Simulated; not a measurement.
# RbHgF3, r2SCAN: a self-consistent calculation at fixed positions

Program: an electronic-structure code (development build), plane waves with its own PAW datasets. The cell is strained, with displaced atoms. It was generated, and needn't be a real material.

## Input

Lengths are in Å, energies in eV and positions fractional. Keys for the starting density, mixing and convergence are left out.

```yaml
crystal:
  lattice:
    - [4.401035, -0.008955, 0.034283]
    - [-0.008955, 4.318651, 0.025888]
    - [0.034283, 0.025888, 4.490469]
  atoms:
    - { symbol: Rb, position: [0.995179, 0.007739, 0.005017] }
    - { symbol: Hg, position: [0.492711, 0.505862, 0.514092] }
    - { symbol: F, position: [0.9968, 0.491162, 0.529886] }
    - { symbol: F, position: [0.536783, 0.005854, 0.525197] }
    - { symbol: F, position: [0.50612, 0.509834, 0.998543] }
kpoints:
  mp_grid: { grid: [4, 4, 4], shift: [0.5, 0.0, 0.0] }
magnetization:
  spin_polarized: false
scf:
  occupations: { method: gaussian, width: 0.0506 }
  lower_state_search: "off"
hamiltonian:
  pseudopotentials: { kind: paw }
  xc: r2scan
basis:
  ecutwfc: 500
```

## Result

- Free energy: -19536.9869 eV per cell, -3907.3974 eV per atom (its zero depends on the PAW datasets)
- Energy extrapolated to zero smearing: -19536.9869 eV per cell
- Valence electrons: 50
- k-points at the start of the run: 32
- Spin: not polarised

Electrons near each atom are the smooth valence density's integral over a sphere (radii in Å: Rb 1.40, Hg 1.40, F 0.96). The spheres may overlap, only waves up to 11 Å⁻¹ are summed, and the values aren't ionic charges.

| Atom | Electrons |
|---|---|
| Rb 1 | 7.45 |
| Hg 2 | 18.58 |
| F 3 | 6.73 |
| F 4 | 6.74 |
| F 5 | 6.72 |

Long-wave Fourier components of the smooth valence density, as the integral over the cell of the density times exp(-iG·r), in electrons:

| h k l | d, Å | Re | Im |
|---|---|---|---|
| 0 0 1 | 4.490 | -15.9 | 3.46 |
| 1 0 0 | 4.401 | -15.9 | 1.30 |
| 0 1 0 | 4.318 | -16.0 | 0.09 |
| 1 0 1 | 3.167 | 11.4 | -1.59 |
| 0 1 1 | 3.131 | 11.6 | -1.31 |
| 1 0 -1 | 3.119 | 11.6 | 0.68 |
| 0 1 -1 | 3.094 | 11.4 | 1.65 |
| 1 -1 0 | 3.089 | 11.6 | 2.83 |
| 1 1 0 | 3.076 | 11.7 | 0.54 |
| 1 1 1 | 2.561 | 6.98 | -2.41 |
| 1 -1 1 | 2.548 | 6.99 | -2.47 |
| 1 -1 -1 | 2.542 | 7.49 | -0.83 |
| 1 1 -1 | 2.515 | 7.17 | -0.78 |
| 0 0 2 | 2.245 | 24.6 | -4.75 |

This state isn't known to be the ground state.
